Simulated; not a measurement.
# Ca2Ir2Cl6, a composed functional: a self-consistent calculation at fixed positions

Program: an electronic-structure code (development build), plane waves with its own PAW datasets. The cell is a known structure type with other elements put in, then strained and with its atoms displaced. It was generated, and needn't be a real material.

## Input

Lengths are in Å, energies in eV and positions fractional. Keys for the starting density, mixing and convergence are left out.

```yaml
crystal:
  lattice:
    - [3.900387, 0.036128, -0.032917]
    - [1.893272, -5.830184, 0.144084]
    - [0.076603, 0.237123, -8.975429]
  atoms:
    - { symbol: Ca, position: [0.237982, 0.524132, 0.020438] }
    - { symbol: Ca, position: [0.764427, 0.495378, 0.49102] }
    - { symbol: Ir, position: [0.06555, 0.972361, 0.794772] }
    - { symbol: Ir, position: [0.022506, 0.974127, 0.275406] }
    - { symbol: Cl, position: [0.88569, 0.151516, 0.041715] }
    - { symbol: Cl, position: [0.064492, 0.885694, 0.516067] }
    - { symbol: Cl, position: [0.635409, 0.723548, 0.825435] }
    - { symbol: Cl, position: [0.352231, 0.264334, 0.316841] }
    - { symbol: Cl, position: [0.631075, 0.729367, 0.194589] }
    - { symbol: Cl, position: [0.336677, 0.231519, 0.688314] }
kpoints:
  mp_grid: { grid: [5, 3, 2], shift: [0.5, 0.5, 0.5] }
magnetization:
  spin_polarized: false
scf:
  occupations: { method: fermi_dirac }
  lower_state_search: "off"
hamiltonian:
  pseudopotentials: { kind: paw }
  xc:
    exchange: { pbe: { weight: 1.0, kappa: 0.659, mu: 0.1114 } }
    correlation: lyp
basis:
  ecutwfc: 420
```

## Result

- Free energy: -33414.0763 eV per cell, -3341.4076 eV per atom (its zero depends on the PAW datasets)
- Energy extrapolated to zero smearing: -33413.9269 eV per cell
- Valence electrons: 96
- k-points at the start of the run: 15
- Spin: not polarised

Electrons near each atom are the smooth valence density's integral over a sphere (radii in Å: Ca 1.40, Ir 1.40, Cl 1.28). The spheres may overlap, only waves up to 11 Å⁻¹ are summed, and the values aren't ionic charges.

| Atom | Electrons |
|---|---|
| Ca 1 | 8.42 |
| Ca 2 | 8.34 |
| Ir 3 | 15.94 |
| Ir 4 | 16.05 |
| Cl 5 | 6.34 |
| Cl 6 | 6.40 |
| Cl 7 | 6.33 |
| Cl 8 | 6.28 |
| Cl 9 | 6.33 |
| Cl 10 | 6.26 |

Long-wave Fourier components of the smooth valence density, as its integral over the cell times exp(-iG·r), in electrons:

| h k l | d, Å | Re | Im |
|---|---|---|---|
| 0 0 1 | 8.965 | 1.73 | -3.35 |
| 0 1 0 | 5.841 | 18.9 | 4.87 |
| 0 1 -1 | 5.019 | 1.09 | 0.88 |
| 0 1 1 | 4.778 | -1.08 | 3.82 |
| 0 0 2 | 4.482 | -14.1 | 7.66 |
| 1 0 0 | 3.719 | 20.2 | -6.13 |
| 1 1 0 | 3.679 | 18.9 | -4.16 |
| 0 1 -2 | 3.652 | -23.8 | -10.7 |
| 1 0 1 | 3.476 | 3.38 | -4.97 |
| 0 1 2 | 3.467 | -29.0 | 4.93 |
| 1 1 -1 | 3.405 | -0.92 | 6.71 |
| 1 1 1 | 3.401 | 6.27 | 3.07 |
| 1 0 -1 | 3.397 | -3.67 | -2.72 |
| 0 0 3 | 2.988 | -3.92 | -1.38 |

This state isn't known to be the ground state.
